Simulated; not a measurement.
# O2Cs2Cu2, a composed functional: a self-consistent calculation at fixed positions

Program: an electronic-structure code (development build), plane waves with its own PAW datasets. The cell is strained, with displaced atoms. It was generated, and needn't be a real material.

## Input

Lengths are in Å, energies in eV and positions fractional. Keys for the starting density, mixing and convergence are left out.

```yaml
crystal:
  lattice:
    - [-5.209566, 0.049805, 0.08771]
    - [-0.101731, -0.028036, 6.103124]
    - [-0.100993, 5.174956, 3.027233]
  atoms:
    - { symbol: O, position: [0.751565, 0.120994, 0.729908] }
    - { symbol: O, position: [0.251597, 0.870986, 0.250415] }
    - { symbol: Cs, position: [0.748638, 0.675177, 0.679698] }
    - { symbol: Cs, position: [0.226975, 0.319428, 0.330184] }
    - { symbol: Cu, position: [0.022142, 0.975321, 0.01706], spin: 1.0 }
    - { symbol: Cu, position: [0.48062, 0.988931, 0.030972], spin: 1.0 }
kpoints:
  mp_grid: { grid: [2, 2, 2], shift: [0, 0, 0] }
magnetization:
  spin_polarized: true
scf:
  occupations: { method: methfessel_paxton, width: 0.0503 }
hamiltonian:
  pseudopotentials: { kind: paw }
  xc: { preset: r2scan0, exx: 0.154 }
basis:
  ecutwfc: 500
```

## Result

The hybrid ran on the mesh above. Its free energy and density were then corrected to a 4×4×4 mesh, by adding the change that an r2SCAN run showed between the two meshes.

- Free energy: -25768.4735 eV per cell, -4294.7456 eV per atom (its zero depends on the PAW datasets)
- Valence electrons: 68
- k-points at the start of the run: 8
- Spin: collinear, with every site's spin moment under 0.01 μB

Electrons near each atom are the smooth valence density's integral over a sphere (radii in Å: O 0.95, Cs 1.40, Cu 1.40). The spheres may overlap, only waves up to 11 Å⁻¹ are summed, and the values aren't ionic charges.

| Atom | Electrons |
|---|---|
| O 1 | 5.55 |
| O 2 | 5.87 |
| Cs 3 | 6.69 |
| Cs 4 | 6.70 |
| Cu 5 | 19.10 |
| Cu 6 | 19.40 |

Long-wave Fourier components of the smooth valence density, as the integral over the cell of the density times exp(-iG·r), in electrons:

| h k l | d, Å | Re | Im |
|---|---|---|---|
| 0 1 0 | 5.281 | 37.1 | 3.91 |
| 0 1 1 | 5.237 | 34.6 | -0.51 |
| 1 0 0 | 5.207 | 0.77 | -4.32 |
| 0 0 1 | 5.188 | 27.7 | -4.95 |
| 1 1 1 | 3.766 | -1.23 | -1.54 |
| 1 1 0 | 3.744 | -0.37 | -3.38 |
| 1 0 1 | 3.711 | -18.6 | -3.62 |
| 1 -1 0 | 3.673 | -0.58 | -4.70 |
| 1 0 -1 | 3.640 | 18.1 | -5.38 |
| 1 -1 -1 | 3.623 | 0.90 | -8.08 |
| 0 2 1 | 3.050 | 44.0 | 3.18 |
| 0 1 -1 | 3.022 | 27.3 | 8.14 |
| 0 1 2 | 2.996 | 27.0 | -6.74 |
| 1 2 1 | 2.671 | 0.64 | -0.04 |

This state isn't known to be the ground state.
